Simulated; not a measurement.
# CsF6Nb, r2SCAN: a self-consistent calculation at fixed positions

Program: an electronic-structure code (development build), plane waves with its own PAW datasets. The cell is a known structure type with other elements put in, at an estimated volume. It was generated, and needn't be a real material.

## Input

Lengths are in Å, energies in eV and positions fractional. Keys for the starting density, mixing and convergence are left out.

```yaml
crystal:
  lattice:
    - [5.381584, 0.0, 0.0]
    - [-0.515806, 5.356807, 0.0]
    - [-0.515806, -0.567853, 5.326626]
  atoms:
    - { symbol: Cs, position: [0.5, 0.5, 0.5] }
    - { symbol: F, position: [0.6789, 0.8036, 0.0813] }
    - { symbol: F, position: [0.0813, 0.6789, 0.8036] }
    - { symbol: F, position: [0.8036, 0.0813, 0.6789] }
    - { symbol: F, position: [0.3211, 0.1964, 0.9187] }
    - { symbol: F, position: [0.9187, 0.3211, 0.1964] }
    - { symbol: F, position: [0.1964, 0.9187, 0.3211] }
    - { symbol: Nb, position: [0.0, 0.0, 0.0] }
kpoints:
  mp_grid: { grid: [4, 4, 4], shift: [0.5, 0.5, 0.5] }
magnetization:
  spin_polarized: false
scf:
  occupations: { method: fermi_dirac }
  lower_state_search: "off"
hamiltonian:
  pseudopotentials: { kind: paw }
  xc: r2scan
basis:
  ecutwfc: 500
```

## Result

- Free energy: -15116.7269 eV per cell, -1889.5909 eV per atom (its zero depends on the PAW datasets)
- Energy extrapolated to zero smearing: -15116.7269 eV per cell
- Valence electrons: 64
- k-points at the start of the run: 12
- Spin: not polarised

Electrons near each atom are the smooth valence density's integral over a sphere (radii in Å: Cs 1.40, F 0.96, Nb 1.40). The spheres may overlap, only waves up to 11 Å⁻¹ are summed, and the values aren't ionic charges.

| Atom | Electrons |
|---|---|
| Cs 1 | 6.68 |
| F 2 | 6.68 |
| F 3 | 6.68 |
| F 4 | 6.68 |
| F 5 | 6.68 |
| F 6 | 6.68 |
| F 7 | 6.68 |
| Nb 8 | 11.14 |

Long-wave Fourier components of the smooth valence density, as its integral over the cell times exp(-iG·r), in electrons:

| h k l | d, Å | Re | Im |
|---|---|---|---|
| 0 1 0 | 5.327 | 13.7 | 0.00 |
| 1 0 0 | 5.327 | 13.7 | 0.00 |
| 0 0 1 | 5.327 | 13.7 | 0.00 |
| 0 1 -1 | 3.983 | 9.35 | 0.00 |
| 1 0 -1 | 3.983 | 9.35 | 0.00 |
| 1 -1 0 | 3.983 | 9.35 | 0.00 |
| 1 1 0 | 3.581 | 9.45 | 0.00 |
| 0 1 1 | 3.581 | 9.45 | 0.00 |
| 1 0 1 | 3.581 | 9.45 | 0.00 |
| 1 1 -1 | 3.190 | 8.22 | 0.00 |
| 1 -1 -1 | 3.190 | 8.22 | 0.00 |
| 1 -1 1 | 3.190 | 8.22 | 0.00 |
| 1 1 1 | 2.793 | -25.7 | 0.00 |
| 0 2 0 | 2.663 | -1.14 | 0.00 |

This state isn't known to be the ground state.
